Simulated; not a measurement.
# PdTh2, PBE with spin-orbit coupling: a self-consistent calculation at fixed positions

Program: an electronic-structure code (development build), plane waves with its own PAW datasets. The cell is a known structure type with other elements put in, at an estimated volume. It was generated, and needn't be a real material.

## Input

Lengths are in Å, energies in eV and positions fractional. Keys for the starting density, mixing and convergence are left out.

```yaml
crystal:
  lattice:
    - [0.0, 3.66482, 0.0]
    - [3.66482, 0.0, 0.0]
    - [1.83241, 1.83241, -6.234478]
  atoms:
    - { symbol: Pd, position: [0.0, 0.0, 0.0] }
    - { symbol: Th, position: [0.33, 0.33, 0.34] }
    - { symbol: Th, position: [0.67, 0.67, 0.66] }
kpoints:
  mp_grid: { grid: [5, 5, 3], shift: [0.0, 0.0, 0.0] }
magnetization:
  noncollinear: true
  spin_orbit: true
scf:
  occupations: { method: fermi_dirac }
hamiltonian:
  pseudopotentials: { kind: paw_fr }
  xc: pbe
basis:
  ecutwfc: 420
```

## Result

- Free energy: -33589.2139 eV per cell, -11196.4046 eV per atom (its zero depends on the PAW datasets)
- Energy extrapolated to zero smearing: -33589.1637 eV per cell
- Valence electrons: 42
- k-points at the start of the run: 24
- Spin: spinor wavefunctions, with every site's spin moment under 0.01 μB

Electrons near each atom are the smooth valence density's integral over a sphere (radii in Å: Pd 1.40, Th 1.40). The spheres may overlap, only waves up to 11 Å⁻¹ are summed, and the values aren't ionic charges.

| Atom | Electrons |
|---|---|
| Pd 1 | 17.11 |
| Th 2 | 8.62 |
| Th 3 | 8.62 |

Long-wave Fourier components of the smooth valence density, as the integral over the cell of the density times exp(-iG·r), in electrons:

| h k l | d, Å | Re | Im |
|---|---|---|---|
| 0 0 1 | 6.234 | 6.49 | 0.00 |
| 0 1 0 | 3.516 | 8.24 | 0.00 |
| 0 1 1 | 3.516 | 8.24 | 0.00 |
| 1 0 0 | 3.516 | 8.24 | 0.00 |
| 1 0 1 | 3.516 | 8.24 | 0.00 |
| 0 0 2 | 3.117 | 8.74 | 0.00 |
| 0 1 2 | 2.749 | 17.0 | 0.00 |
| 0 1 -1 | 2.749 | 17.0 | 0.00 |
| 1 0 2 | 2.749 | 17.0 | 0.00 |
| 1 0 -1 | 2.749 | 17.0 | 0.00 |
| 1 1 1 | 2.591 | 15.5 | 0.00 |
| 1 -1 0 | 2.591 | 15.5 | 0.00 |
| 1 1 0 | 2.393 | 7.10 | 0.00 |
| 1 1 2 | 2.393 | 7.11 | 0.00 |

This state isn't known to be the ground state.
